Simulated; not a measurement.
# N4Ag2Ni2, r2SCAN with spin-orbit coupling: a self-consistent calculation at fixed positions

Program: an electronic-structure code (development build), plane waves with its own PAW datasets. The cell is a known structure type with other elements put in, at an estimated volume. It was generated, and needn't be a real material.

## Input

Lengths are in Å, energies in eV and positions fractional. Keys for the starting density, mixing and convergence are left out.

```yaml
crystal:
  lattice:
    - [0.0, 5.164464, 0.0]
    - [2.981706, 0.0, 0.0]
    - [0.0, -1.721484, 6.157059]
  atoms:
    - { symbol: "N", position: [0.125, 0.0, 0.375] }
    - { symbol: "N", position: [0.625, 0.5, 0.375] }
    - { symbol: "N", position: [0.375, 0.5, 0.625] }
    - { symbol: "N", position: [0.875, 0.0, 0.625] }
    - { symbol: Ag, position: [0.0, 0.0, 0.0] }
    - { symbol: Ag, position: [0.5, 0.5, 0.0] }
    - { symbol: Ni, position: [0.0, 0.5, 0.5], spin: 2, spin_axis: [0.0, 1.0, 0.0] }
    - { symbol: Ni, position: [0.5, 0.0, 0.5], spin: 2, spin_axis: [0.0, 1.0, 0.0] }
kpoints:
  mp_grid: { grid: [4, 6, 3], shift: [0.5, 0.0, 0.5] }
magnetization:
  noncollinear: true
  spin_orbit: true
scf:
  occupations: { method: fermi_dirac, width: 0.0913 }
hamiltonian:
  pseudopotentials: { kind: paw_fr }
  xc: r2scan
basis:
  ecutwfc: 500
```

## Result

- Free energy: -28412.2951 eV per cell, -3551.5369 eV per atom (its zero depends on the PAW datasets)
- Energy extrapolated to zero smearing: -28412.2299 eV per cell
- Valence electrons: 94
- k-points at the start of the run: 24
- Spin: spinor wavefunctions
- Total spin moment of the cell: about (0.0, -1.3, 0.0) μB

Electrons near each atom are the smooth valence density's integral over a sphere (radii in Å: N 1.02, Ag 1.40, Ni 1.38). The spheres may overlap, only waves up to 11 Å⁻¹ are summed, and the values aren't ionic charges. The spin moments are the program's own, under a smooth weight round each atom that overlaps its neighbours', so an atom can show some of a neighbour's spin and they needn't add up to the total.

| Atom | Electrons | Spin moment (x, y, z), μB |
|---|---|---|
| N 1 | 4.81 | 0.00, -0.29, 0.00 |
| N 2 | 4.81 | 0.00, -0.29, 0.00 |
| N 3 | 4.81 | 0.00, -0.29, 0.00 |
| N 4 | 4.81 | 0.00, -0.29, 0.00 |
| Ag 5 | 17.94 | 0.00, -0.05, 0.00 |
| Ag 6 | 17.94 | 0.00, -0.05, 0.00 |
| Ni 7 | 19.22 | 0.00, -0.08, 0.00 |
| Ni 8 | 19.22 | 0.00, -0.08, 0.00 |

Long-wave Fourier components of the smooth valence density, as its integral over the cell times exp(-iG·r), in electrons:

| h k l | d, Å | Re | Im |
|---|---|---|---|
| 0 0 1 | 6.157 | -12.0 | 0.00 |
| 0 0 2 | 3.079 | 52.8 | 0.00 |
| 1 1 0 | 2.557 | 5.44 | 0.00 |
| 1 -1 0 | 2.557 | 5.44 | 0.00 |
| 2 0 -1 | 2.557 | 5.44 | 0.00 |
| 1 1 -1 | 2.487 | 46.0 | 0.00 |
| 1 -1 -1 | 2.487 | 46.0 | 0.00 |
| 2 0 0 | 2.487 | 46.0 | 0.00 |
| 1 1 1 | 2.254 | 32.6 | 0.00 |
| 1 -1 1 | 2.254 | 32.6 | 0.00 |
| 2 0 -2 | 2.254 | 32.6 | 0.00 |
| 2 0 1 | 2.116 | -10.0 | 0.00 |
| 1 1 -2 | 2.116 | -10.0 | 0.00 |
| 1 -1 -2 | 2.116 | -10.0 | 0.00 |

This state isn't known to be the ground state.
